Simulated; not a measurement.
# EuBi, LDA: a self-consistent calculation at fixed positions

Program: an electronic-structure code (development build), plane waves with its own PAW datasets. The cell is a known structure type with other elements put in, then strained and with its atoms displaced. It was generated, and needn't be a real material.

## Input

Lengths are in Å, energies in eV and positions fractional. Keys for the starting density, mixing and convergence are left out.

```yaml
crystal:
  lattice:
    - [-0.065856, 3.143784, 3.305665]
    - [3.22544, -0.069437, 3.309246]
    - [3.298944, 3.220869, -0.142941]
  atoms:
    - { symbol: Eu, position: [0.008144, 0.999869, 0.00769] }
    - { symbol: Bi, position: [0.481255, 0.528122, 0.510574] }
kpoints:
  mp_grid: { grid: [5, 5, 5], shift: [0.5, 0.5, 0.5] }
magnetization:
  spin_polarized: false
scf:
  occupations: { method: cold, width: 0.2295 }
  lower_state_search: "off"
hamiltonian:
  pseudopotentials: { kind: paw }
  xc: lda
basis:
  ecutwfc: 420
```

## Result

- Free energy: -20646.5033 eV per cell, -10323.2517 eV per atom (its zero depends on the PAW datasets)
- Energy extrapolated to zero smearing: -20646.3503 eV per cell
- Valence electrons: 32
- k-points at the start of the run: 63
- Spin: not polarised

Electrons near each atom are the smooth valence density's integral over a sphere (radii in Å: Eu 1.40, Bi 1.40). The spheres may overlap, only waves up to 11 Å⁻¹ are summed, and the values aren't ionic charges.

| Atom | Electrons |
|---|---|
| Eu 1 | 14.68 |
| Bi 2 | 13.00 |

Long-wave Fourier components of the smooth valence density, as its integral over the cell times exp(-iG·r), in electrons:

| h k l | d, Å | Re | Im |
|---|---|---|---|
| 0 0 1 | 3.915 | 1.58 | 0.11 |
| 0 1 0 | 3.805 | 1.74 | 1.76 |
| 1 0 0 | 3.795 | 1.64 | -1.76 |
| 1 1 1 | 3.699 | 1.63 | 0.10 |
| 1 1 0 | 3.374 | 19.5 | -1.06 |
| 0 1 1 | 3.293 | 18.8 | -2.59 |
| 1 0 1 | 3.215 | 18.6 | -0.57 |
| 1 0 -1 | 2.407 | 13.5 | 1.06 |
| 0 1 -1 | 2.381 | 13.3 | -0.26 |
| 1 2 1 | 2.309 | 12.6 | -2.36 |
| 1 1 2 | 2.301 | 12.6 | -2.11 |
| 1 -1 0 | 2.299 | 12.5 | 1.21 |
| 2 1 1 | 2.277 | 12.5 | -1.11 |
| 1 1 -1 | 2.071 | 1.74 | -0.05 |

This state isn't known to be the ground state.
